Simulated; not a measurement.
# Ni2Br4, a composed functional: a self-consistent calculation at fixed positions

Program: an electronic-structure code (development build), plane waves with its own PAW datasets. The cell is strained, with displaced atoms. It was generated, and needn't be a real material.

## Input

Lengths are in Å, energies in eV and positions fractional. Keys for the starting density, mixing and convergence are left out.

```yaml
crystal:
  lattice:
    - [5.759966, 3.276676, -0.021047]
    - [-1.906493, 3.253301, -0.022523]
    - [-1.912029, 1.038533, 6.272024]
  atoms:
    - { symbol: Ni, position: [0.023472, 0.954314, 0.048095] }
    - { symbol: Ni, position: [0.501675, 0.526094, 0.963272] }
    - { symbol: Br, position: [0.134524, 0.66748, 0.797333] }
    - { symbol: Br, position: [0.602279, 0.045146, 0.776543] }
    - { symbol: Br, position: [0.355312, 0.861911, 0.239614] }
    - { symbol: Br, position: [0.945971, 0.351365, 0.265266] }
kpoints:
  mp_grid: { grid: [2, 3, 2], shift: [0, 0, 0] }
magnetization:
  spin_polarized: false
scf:
  occupations: { method: fermi_dirac }
hamiltonian:
  pseudopotentials: { kind: paw }
  xc:
    exchange: pbe
    correlation: pbe
    exx: { coeff: 0.308, omega: 0.14 }
basis:
  ecutwfc: 420
```

## Result

The hybrid ran on the mesh above. Its free energy and density were then corrected to a 3×5×3 mesh, by adding the change that a PBE run showed between the two meshes.

- Free energy: -22817.8700 eV per cell, -3802.9783 eV per atom (its zero depends on the PAW datasets)
- Valence electrons: 64
- k-points at the start of the run: 8
- Spin: not polarised

Electrons near each atom are the smooth valence density's integral over a sphere (radii in Å: Ni 1.38, Br 1.40). The spheres may overlap, only waves up to 11 Å⁻¹ are summed, and the values aren't ionic charges.

| Atom | Electrons |
|---|---|
| Ni 1 | 17.41 |
| Ni 2 | 17.29 |
| Br 3 | 6.10 |
| Br 4 | 6.20 |
| Br 5 | 6.10 |
| Br 6 | 6.13 |

Long-wave Fourier components of the smooth valence density, as the integral over the cell of the density times exp(-iG·r), in electrons:

| h k l | d, Å | Re | Im |
|---|---|---|---|
| 1 0 0 | 6.519 | 0.99 | -5.85 |
| 0 0 1 | 6.279 | 34.4 | -1.52 |
| 1 0 -1 | 4.992 | 1.60 | 7.64 |
| 1 0 1 | 4.165 | -2.84 | -13.0 |
| 0 1 0 | 3.623 | 1.61 | 8.60 |
| 0 1 1 | 3.599 | -1.83 | 1.76 |
| 2 0 0 | 3.259 | 29.6 | -5.50 |
| 1 -1 -1 | 3.242 | 25.2 | -3.02 |
| 1 1 0 | 3.219 | 26.3 | -1.16 |
| 0 0 2 | 3.140 | 12.2 | 1.24 |
| 2 0 -1 | 3.132 | 16.2 | -3.68 |
| 1 -1 0 | 3.117 | 14.6 | -1.61 |
| 1 1 1 | 3.067 | 16.5 | -0.81 |
| 1 0 -2 | 3.051 | -0.36 | 12.7 |

This state isn't known to be the ground state. Spin polarisation was switched off, and a magnetic state may lie much lower.
